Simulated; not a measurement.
# TbRu3B2, HSE06: a self-consistent calculation at fixed positions

Program: an electronic-structure code (development build), plane waves with its own PAW datasets. The cell is a known structure type with other elements put in, at an estimated volume. It was generated, and needn't be a real material.

## Input

Lengths are in Å, energies in eV and positions fractional. Keys for the starting density, mixing and convergence are left out.

```yaml
crystal:
  lattice:
    - [5.563468, 0.0, 0.0]
    - [-2.781734, 4.818109, 0.0]
    - [0.0, 0.0, 3.00728]
  atoms:
    - { symbol: Tb, position: [0.0, 0.0, 0.0], spin: 6.0 }
    - { symbol: Ru, position: [0.5, 0.0, 0.5], spin: 2.0 }
    - { symbol: Ru, position: [0.5, 0.5, 0.5], spin: 2.0 }
    - { symbol: Ru, position: [0.0, 0.5, 0.5], spin: 2.0 }
    - { symbol: B, position: [0.3333, 0.6667, 0.0], spin: 0.0 }
    - { symbol: B, position: [0.6666, 0.3333, 0.0], spin: 0.0 }
kpoints:
  mp_grid: { grid: [4, 4, 6], shift: [0, 0, 0] }
magnetization:
  spin_polarized: true
scf:
  occupations: { method: fermi_dirac, width: 0.0114 }
hamiltonian:
  pseudopotentials: { kind: paw }
  xc: hse06
basis:
  ecutwfc: 420
```

## Result

- Free energy: -27901.8321 eV per cell, -4650.3054 eV per atom (its zero depends on the PAW datasets)
- Energy extrapolated to zero smearing: -27901.8318 eV per cell
- Valence electrons: 73
- k-points at the start of the run: 28
- Spin: collinear
- Total spin moment of the cell: about 5.2 μB

Electrons near each atom are the smooth valence density's integral over a sphere (radii in Å: Tb 1.40, Ru 1.40, B 1.15). The spheres may overlap, only waves up to 11 Å⁻¹ are summed, and the values aren't ionic charges. The spin moments are the program's own, from other spheres that don't overlap.

| Atom | Electrons | Spin moment, μB |
|---|---|---|
| Tb 1 | 16.73 | 6.17 |
| Ru 2 | 15.49 | -0.36 |
| Ru 3 | 15.49 | -0.36 |
| Ru 4 | 15.49 | -0.36 |
| B 5 | 3.10 | 0.03 |
| B 6 | 3.10 | 0.03 |

Long-wave Fourier components of the smooth valence density, as its integral over the cell times exp(-iG·r), in electrons:

| h k l | d, Å | Re | Im |
|---|---|---|---|
| 0 1 0 | 4.818 | -0.10 | 0.00 |
| 1 0 0 | 4.818 | -0.10 | 0.00 |
| 1 -1 0 | 4.818 | -0.10 | 0.00 |
| 0 0 1 | 3.007 | -14.7 | 0.00 |
| 1 1 0 | 2.782 | 3.97 | 0.00 |
| 1 -2 0 | 2.782 | 3.97 | 0.00 |
| 2 -1 0 | 2.782 | 3.97 | 0.00 |
| 0 1 1 | 2.551 | 17.1 | 0.00 |
| 0 1 -1 | 2.551 | 17.1 | 0.00 |
| 1 0 1 | 2.551 | 17.1 | 0.00 |
| 1 0 -1 | 2.551 | 17.1 | 0.00 |
| 1 -1 1 | 2.551 | 17.1 | 0.00 |
| 1 -1 -1 | 2.551 | 17.1 | 0.00 |
| 0 2 0 | 2.409 | 31.2 | 0.00 |

This state isn't known to be the ground state. A hybrid can settle in a wrong state on a partly filled d or f shell, so these values are doubtful.
